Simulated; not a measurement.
# Zn12Sc, a composed functional: a self-consistent calculation at fixed positions

Program: an electronic-structure code (development build), plane waves with its own PAW datasets. The cell is a crystal's, with a point defect. It was generated, and needn't be a real material.

## Input

Lengths are in Å, energies in eV and positions fractional. Keys for the starting density, mixing and convergence are left out.

```yaml
crystal:
  lattice:
    - [0.011818, -0.002107, 5.046963]
    - [4.304693, -4.279482, 2.53542]
    - [4.322347, 4.308954, -2.515155]
  atoms:
    - { symbol: Zn, position: [0.471531, 0.983866, 0.494314] }
    - { symbol: Zn, position: [0.506649, 0.489725, 0.011048] }
    - { symbol: Sc, position: [0.987065, 0.033657, 0.446507] }
    - { symbol: Zn, position: [0.0789, 0.502574, 0.03312] }
    - { symbol: Zn, position: [0.039231, 0.967816, 0.023241] }
    - { symbol: Zn, position: [0.023278, 0.403511, 0.37212] }
    - { symbol: Zn, position: [0.326377, 0.630001, 0.383059] }
    - { symbol: Zn, position: [0.994459, 0.618991, 0.672754] }
    - { symbol: Zn, position: [0.617297, 0.361107, 0.638089] }
    - { symbol: Zn, position: [0.489603, 0.780859, 0.794611] }
    - { symbol: Zn, position: [0.293217, 0.214526, 0.787951] }
    - { symbol: Zn, position: [0.518639, 0.226628, 0.228286] }
    - { symbol: Zn, position: [0.729354, 0.768049, 0.219619] }
kpoints:
  mp_grid: { grid: [4, 3, 3], shift: [0.5, 0.5, 0.0] }
magnetization:
  spin_polarized: false
scf:
  occupations: { method: cold, width: 0.2876 }
  lower_state_search: "off"
hamiltonian:
  pseudopotentials: { kind: paw }
  xc:
    exchange: { pbe: { weight: 1.0, kappa: 0.84, mu: 0.2543 } }
    correlation: pbesol
basis:
  ecutwfc: 420
```

## Result

- Free energy: -42224.4851 eV per cell, -3248.0373 eV per atom (its zero depends on the PAW datasets)
- Energy extrapolated to zero smearing: -42224.4897 eV per cell
- Valence electrons: 155
- k-points at the start of the run: 18
- Spin: not polarised

Electrons near each atom are the smooth valence density's integral over a sphere (radii in Å: Zn 1.40, Sc 1.40). The spheres may overlap, only waves up to 11 Å⁻¹ are summed, and the values aren't ionic charges.

| Atom | Electrons |
|---|---|
| Zn 1 | 11.72 |
| Zn 2 | 11.79 |
| Sc 3 | 10.23 |
| Zn 4 | 11.88 |
| Zn 5 | 11.01 |
| Zn 6 | 11.66 |
| Zn 7 | 11.73 |
| Zn 8 | 11.49 |
| Zn 9 | 11.47 |
| Zn 10 | 11.49 |
| Zn 11 | 11.59 |
| Zn 12 | 11.84 |
| Zn 13 | 11.63 |

Long-wave Fourier components of the smooth valence density, as its integral over the cell times exp(-iG·r), in electrons:

| h k l | d, Å | Re | Im |
|---|---|---|---|
| 0 0 1 | 6.107 | -6.15 | -5.72 |
| 0 1 0 | 6.065 | -14.9 | 1.65 |
| 1 1 0 | 4.365 | -8.62 | 7.35 |
| 1 1 -1 | 4.353 | -6.37 | 6.90 |
| 1 0 0 | 4.349 | -9.05 | -10.3 |
| 1 0 -1 | 4.347 | -5.33 | 4.00 |
| 0 1 1 | 4.313 | -7.39 | 2.23 |
| 0 1 -1 | 4.293 | -8.08 | 4.55 |
| 1 1 1 | 3.074 | 14.2 | 1.43 |
| 1 0 1 | 3.065 | 8.53 | -8.02 |
| 1 2 0 | 3.065 | 12.9 | -14.3 |
| 1 0 -2 | 3.063 | -2.81 | -9.40 |
| 1 1 -2 | 3.061 | 10.6 | -2.72 |
| 1 2 -1 | 3.057 | 9.78 | 7.40 |

This state isn't known to be the ground state.
